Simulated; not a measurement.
# HgC4F6, r2SCAN: a self-consistent calculation at fixed positions

Program: an electronic-structure code (development build), plane waves with its own PAW datasets. The cell is strained, with displaced atoms. It was generated, and needn't be a real material.

## Input

Lengths are in Å, energies in eV and positions fractional. Keys for the starting density, mixing and convergence are left out.

```yaml
crystal:
  lattice:
    - [5.058476, -0.016702, -0.027763]
    - [-1.744905, 5.577659, -0.092211]
    - [-2.182451, -2.472951, 5.741252]
  atoms:
    - { symbol: Hg, position: [0.999119, 0.002899, 0.001174] }
    - { symbol: C, position: [0.204539, 0.124229, 0.806463] }
    - { symbol: C, position: [0.780584, 0.866076, 0.186379] }
    - { symbol: F, position: [0.386914, 0.00756, 0.739759] }
    - { symbol: F, position: [0.604229, 0.987705, 0.253183] }
    - { symbol: C, position: [0.184406, 0.32267, 0.73777] }
    - { symbol: C, position: [0.797009, 0.670159, 0.259279] }
    - { symbol: F, position: [0.338247, 0.41551, 0.625196] }
    - { symbol: F, position: [0.658943, 0.588435, 0.383647] }
    - { symbol: F, position: [0.030084, 0.455569, 0.783769] }
    - { symbol: F, position: [0.955885, 0.537598, 0.209664] }
kpoints:
  mp_grid: { grid: [4, 4, 3], shift: [0.5, 0.5, 0.5] }
magnetization:
  spin_polarized: false
scf:
  occupations: { method: gaussian, width: 0.1806 }
  lower_state_search: "off"
hamiltonian:
  pseudopotentials: { kind: paw }
  xc: r2scan
basis:
  ecutwfc: 500
```

## Result

- Free energy: -19684.9741 eV per cell, -1789.5431 eV per atom (its zero depends on the PAW datasets)
- Energy extrapolated to zero smearing: -19684.9741 eV per cell
- Valence electrons: 78
- k-points at the start of the run: 24
- Spin: not polarised

Electrons near each atom are the smooth valence density's integral over a sphere (radii in Å: Hg 1.40, C 1.06, F 0.96). The spheres may overlap, only waves up to 11 Å⁻¹ are summed, and the values aren't ionic charges.

| Atom | Electrons |
|---|---|
| Hg 1 | 18.79 |
| C 2 | 4.52 |
| C 3 | 4.54 |
| F 4 | 6.79 |
| F 5 | 6.80 |
| C 6 | 5.37 |
| C 7 | 5.29 |
| F 8 | 6.85 |
| F 9 | 6.85 |
| F 10 | 6.89 |
| F 11 | 6.87 |

Long-wave Fourier components of the smooth valence density, as its integral over the cell times exp(-iG·r), in electrons:

| h k l | d, Å | Re | Im |
|---|---|---|---|
| 0 0 1 | 5.683 | 12.2 | 0.24 |
| 0 1 0 | 5.073 | 7.83 | -0.16 |
| 0 1 -1 | 4.932 | 4.55 | -0.21 |
| 1 0 -1 | 4.564 | -4.49 | -0.30 |
| 1 -1 0 | 4.331 | 15.9 | 0.46 |
| 1 0 0 | 4.301 | 14.7 | 0.47 |
| 1 -1 -1 | 3.628 | 8.56 | 0.40 |
| 1 -1 1 | 3.287 | 3.55 | 0.25 |
| 1 1 -1 | 3.199 | 7.67 | -0.37 |
| 0 1 1 | 3.186 | 32.8 | -0.38 |
| 1 0 -2 | 3.103 | 15.0 | 0.60 |
| 0 1 -2 | 3.082 | 12.9 | 0.40 |
| 1 0 1 | 2.863 | 41.5 | 0.97 |
| 0 0 2 | 2.841 | -14.0 | -1.26 |

This state isn't known to be the ground state.
